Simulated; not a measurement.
# SrTe, r2SCAN: a self-consistent calculation at fixed positions

Program: an electronic-structure code (development build), plane waves with its own PAW datasets. The cell is strained, with displaced atoms. It was generated, and needn't be a real material.

## Input

Lengths are in Å, energies in eV and positions fractional. Keys for the starting density, mixing and convergence are left out.

```yaml
crystal:
  lattice:
    - [0.049472, 3.308734, 3.285426]
    - [3.175091, 0.038689, 3.296209]
    - [3.237696, 3.382123, -0.023917]
  atoms:
    - { symbol: Sr, position: [0.879833, 0.985072, 0.142986] }
    - { symbol: Te, position: [0.36115, 0.584815, 0.53282] }
kpoints:
  mp_grid: { grid: [5, 5, 5], shift: [0.0, 0.5, 0.5] }
magnetization:
  spin_polarized: false
scf:
  occupations: { method: fermi_dirac, width: 0.0789 }
  lower_state_search: "off"
hamiltonian:
  pseudopotentials: { kind: paw }
  xc: r2scan
basis:
  ecutwfc: 500
```

## Result

- Free energy: -10553.5357 eV per cell, -5276.7679 eV per atom (its zero depends on the PAW datasets)
- Energy extrapolated to zero smearing: -10553.5357 eV per cell
- Valence electrons: 26
- k-points at the start of the run: 63
- Spin: not polarised

Electrons near each atom are the smooth valence density's integral over a sphere (radii in Å: Sr 1.40, Te 1.40). The spheres may overlap, only waves up to 11 Å⁻¹ are summed, and the values aren't ionic charges.

| Atom | Electrons |
|---|---|
| Sr 1 | 8.07 |
| Te 2 | 14.33 |

Long-wave Fourier components of the smooth valence density, as its integral over the cell times exp(-iG·r), in electrons:

| h k l | d, Å | Re | Im |
|---|---|---|---|
| 0 0 1 | 3.835 | -7.53 | -2.30 |
| 1 1 1 | 3.799 | -5.42 | -1.81 |
| 0 1 0 | 3.737 | -3.92 | 6.27 |
| 1 0 0 | 3.722 | -3.01 | -4.64 |
| 1 0 1 | 3.324 | 13.2 | 5.66 |
| 1 1 0 | 3.303 | 13.1 | 7.26 |
| 0 1 1 | 3.180 | 10.8 | -10.2 |
| 0 1 -1 | 2.355 | 8.70 | 0.41 |
| 1 1 2 | 2.339 | 9.08 | -3.14 |
| 2 1 1 | 2.331 | 6.29 | 8.16 |
| 1 0 -1 | 2.295 | 3.08 | 9.35 |
| 1 2 1 | 2.287 | 9.58 | -2.60 |
| 1 -1 0 | 2.260 | 3.53 | 8.69 |
| 1 0 2 | 2.021 | -4.11 | -4.76 |

This state isn't known to be the ground state.
